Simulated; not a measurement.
# Pr2O6Al2, PBE: a self-consistent calculation at fixed positions

Program: an electronic-structure code (development build), plane waves with its own PAW datasets. The cell is strained, with displaced atoms. It was generated, and needn't be a real material.

## Input

Lengths are in Å, energies in eV and positions fractional. Keys for the starting density, mixing and convergence are left out.

```yaml
crystal:
  lattice:
    - [2.658252, 1.535459, 4.323403]
    - [-2.658521, 1.536846, 4.323075]
    - [0.001067, -3.073694, 4.323736]
  atoms:
    - { symbol: Pr, position: [0.253524, 0.257081, 0.246233] }
    - { symbol: Pr, position: [0.730187, 0.746505, 0.774758] }
    - { symbol: O, position: [0.789563, 0.724013, 0.239768] }
    - { symbol: O, position: [0.23642, 0.793976, 0.716565] }
    - { symbol: O, position: [0.703105, 0.245581, 0.81871] }
    - { symbol: O, position: [0.221, 0.292345, 0.746732] }
    - { symbol: O, position: [0.770055, 0.199397, 0.282679] }
    - { symbol: O, position: [0.2764, 0.75526, 0.224076] }
    - { symbol: Al, position: [0.997252, 0.996899, 0.000928] }
    - { symbol: Al, position: [0.504309, 0.493061, 0.497406] }
kpoints:
  mp_grid: { grid: [4, 4, 4], shift: [0.5, 0.5, 0.5] }
magnetization:
  spin_polarized: false
scf:
  occupations: { method: fermi_dirac }
  lower_state_search: "off"
hamiltonian:
  pseudopotentials: { kind: paw }
  xc: pbe
basis:
  ecutwfc: 420
```

## Result

- Free energy: -18364.1761 eV per cell, -1836.4176 eV per atom (its zero depends on the PAW datasets)
- Energy extrapolated to zero smearing: -18363.7111 eV per cell
- Valence electrons: 68
- k-points at the start of the run: 32
- Spin: not polarised

Electrons near each atom are the smooth valence density's integral over a sphere (radii in Å: Pr 1.40, O 0.95, Al 1.40). The spheres may overlap, only waves up to 11 Å⁻¹ are summed, and the values aren't ionic charges.

| Atom | Electrons |
|---|---|
| Pr 1 | 10.44 |
| Pr 2 | 10.42 |
| O 3 | 5.82 |
| O 4 | 5.80 |
| O 5 | 5.82 |
| O 6 | 5.80 |
| O 7 | 5.81 |
| O 8 | 5.81 |
| Al 9 | 4.56 |
| Al 10 | 3.82 |

Long-wave Fourier components of the smooth valence density, as the integral over the cell of the density times exp(-iG·r), in electrons:

| h k l | d, Å | Re | Im |
|---|---|---|---|
| 0 0 1 | 4.344 | 2.65 | -0.55 |
| 0 1 0 | 4.341 | 0.64 | 0.17 |
| 1 0 0 | 4.339 | -0.23 | -0.28 |
| 1 1 1 | 4.323 | 0.29 | -0.04 |
| 1 1 0 | 3.757 | -3.01 | 0.95 |
| 1 0 1 | 3.756 | -3.22 | 0.86 |
| 0 1 1 | 3.755 | -3.23 | -0.45 |
| 0 1 -1 | 2.661 | 1.08 | 0.39 |
| 1 0 -1 | 2.660 | 0.32 | 3.33 |
| 1 -1 0 | 2.658 | 1.57 | 0.48 |
| 1 1 2 | 2.652 | 2.25 | 0.77 |
| 1 2 1 | 2.651 | 2.03 | -0.35 |
| 2 1 1 | 2.651 | 1.69 | 0.83 |
| 1 1 -1 | 2.269 | -0.52 | 0.63 |

This state isn't known to be the ground state. Spin polarisation was switched off, and a magnetic state may lie much lower.
